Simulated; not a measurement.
# CsHgF3, r2SCAN: a self-consistent calculation at fixed positions

Program: an electronic-structure code (development build), plane waves with its own PAW datasets. The cell is disordered. It was generated, and needn't be a real material.

## Input

Lengths are in Å, energies in eV and positions fractional. Keys for the starting density, mixing and convergence are left out.

```yaml
crystal:
  lattice:
    - [5.028882, 0.239207, 0.771311]
    - [-1.079742, 4.702957, -0.380372]
    - [-0.062147, -0.448851, 4.096829]
  atoms:
    - { symbol: Cs, position: [0.914853, 0.850559, 0.724036] }
    - { symbol: Hg, position: [0.31339, 0.389847, 0.398391] }
    - { symbol: F, position: [0.45327, 0.908353, 0.328346] }
    - { symbol: F, position: [0.696916, 0.281443, 0.18887] }
    - { symbol: F, position: [0.635364, 0.274632, 0.608923] }
kpoints:
  mp_grid: { grid: [4, 4, 5], shift: [0.0, 0.0, 0.0] }
magnetization:
  spin_polarized: false
scf:
  occupations: { method: fermi_dirac }
  lower_state_search: "off"
hamiltonian:
  pseudopotentials: { kind: paw }
  xc: r2scan
basis:
  ecutwfc: 500
```

## Result

- Free energy: -21938.9474 eV per cell, -4387.7895 eV per atom (its zero depends on the PAW datasets)
- Energy extrapolated to zero smearing: -21938.8973 eV per cell
- Valence electrons: 50
- k-points at the start of the run: 42
- Spin: not polarised

Electrons near each atom are the smooth valence density's integral over a sphere (radii in Å: Cs 1.40, Hg 1.40, F 0.96). The spheres may overlap, only waves up to 11 Å⁻¹ are summed, and the values aren't ionic charges.

| Atom | Electrons |
|---|---|
| Cs 1 | 6.70 |
| Hg 2 | 18.47 |
| F 3 | 6.65 |
| F 4 | 6.67 |
| F 5 | 6.68 |

Long-wave Fourier components of the smooth valence density, as the integral over the cell of the density times exp(-iG·r), in electrons:

| h k l | d, Å | Re | Im |
|---|---|---|---|
| 1 0 0 | 4.979 | -14.0 | -3.17 |
| 0 1 0 | 4.694 | -6.02 | -14.9 |
| 0 0 1 | 4.034 | -18.2 | -11.6 |
| 1 -1 0 | 3.742 | 1.84 | -0.86 |
| 0 1 -1 | 3.335 | 12.8 | 2.64 |
| 1 0 1 | 3.300 | 0.00 | 19.5 |
| 1 1 0 | 3.162 | 3.14 | 15.0 |
| 1 -1 1 | 3.072 | 0.22 | -0.09 |
| 1 0 -1 | 2.991 | 15.6 | -0.74 |
| 0 1 1 | 2.842 | -0.22 | 9.97 |
| 1 1 -1 | 2.544 | 2.93 | -11.6 |
| 1 -1 -1 | 2.502 | -9.78 | -4.71 |
| 2 0 0 | 2.489 | -6.92 | 4.01 |
| 1 1 1 | 2.437 | 2.38 | -5.25 |

This state isn't known to be the ground state.
